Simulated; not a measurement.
# Cl2O2Am2, PBE: a self-consistent calculation at fixed positions

Program: an electronic-structure code (development build), plane waves with its own PAW datasets. The cell matches entry 4124687 of the Crystallography Open Database, at 1.045 times its volume per atom.

## Input

Lengths are in Å, energies in eV and positions fractional. Keys for the starting density, mixing and convergence are left out.

```yaml
crystal:
  lattice:
    - [4.058637, 0.0, 0.0]
    - [0.0, 4.058637, 0.0]
    - [0.0, 0.0, 6.879389]
  atoms:
    - { symbol: Cl, position: [0.0, 0.5, 0.635] }
    - { symbol: Cl, position: [0.5, 0.0, 0.365] }
    - { symbol: O, position: [0.0, 0.0, 0.0] }
    - { symbol: O, position: [0.5, 0.5, 0.0] }
    - { symbol: Am, position: [0.0, 0.5, 0.18] }
    - { symbol: Am, position: [0.5, 0.0, 0.82] }
kpoints:
  mp_grid: { grid: [5, 5, 3], shift: [0.0, 0.0, 0.0] }
magnetization:
  spin_polarized: false
scf:
  occupations: { method: fermi_dirac }
  lower_state_search: "off"
hamiltonian:
  pseudopotentials: { kind: paw }
  xc: pbe
basis:
  ecutwfc: 420
```

## Result

- Free energy: -34527.1487 eV per cell, -5754.5248 eV per atom (its zero depends on the PAW datasets)
- Energy extrapolated to zero smearing: -34526.5269 eV per cell
- Valence electrons: 60
- k-points at the start of the run: 12
- Spin: not polarised

Electrons near each atom are the smooth valence density's integral over a sphere (radii in Å: Cl 1.28, O 0.95, Am 1.40). The spheres may overlap, only waves up to 11 Å⁻¹ are summed, and the values aren't ionic charges.

| Atom | Electrons |
|---|---|
| Cl 1 | 6.22 |
| Cl 2 | 6.22 |
| O 3 | 5.66 |
| O 4 | 5.66 |
| Am 5 | 14.30 |
| Am 6 | 14.30 |

Long-wave Fourier components of the smooth valence density, as the integral over the cell of the density times exp(-iG·r), in electrons:

| h k l | d, Å | Re | Im |
|---|---|---|---|
| 0 0 1 | 6.879 | 15.7 | 0.00 |
| 0 1 1 | 3.496 | 0.00 | 11.7 |
| 0 1 -1 | 3.496 | 0.00 | -11.7 |
| 1 0 1 | 3.496 | 0.00 | -11.7 |
| 1 0 -1 | 3.496 | 0.00 | 11.7 |
| 0 0 2 | 3.440 | -3.82 | 0.00 |
| 1 1 0 | 2.870 | -14.2 | 0.00 |
| 1 -1 0 | 2.870 | -14.2 | 0.00 |
| 1 1 1 | 2.649 | 5.77 | 0.00 |
| 1 1 -1 | 2.649 | 5.77 | 0.00 |
| 1 -1 1 | 2.649 | 5.77 | 0.00 |
| 1 -1 -1 | 2.649 | 5.77 | 0.00 |
| 0 1 2 | 2.624 | 0.00 | 16.9 |
| 0 1 -2 | 2.624 | 0.00 | -16.9 |

This state isn't known to be the ground state.
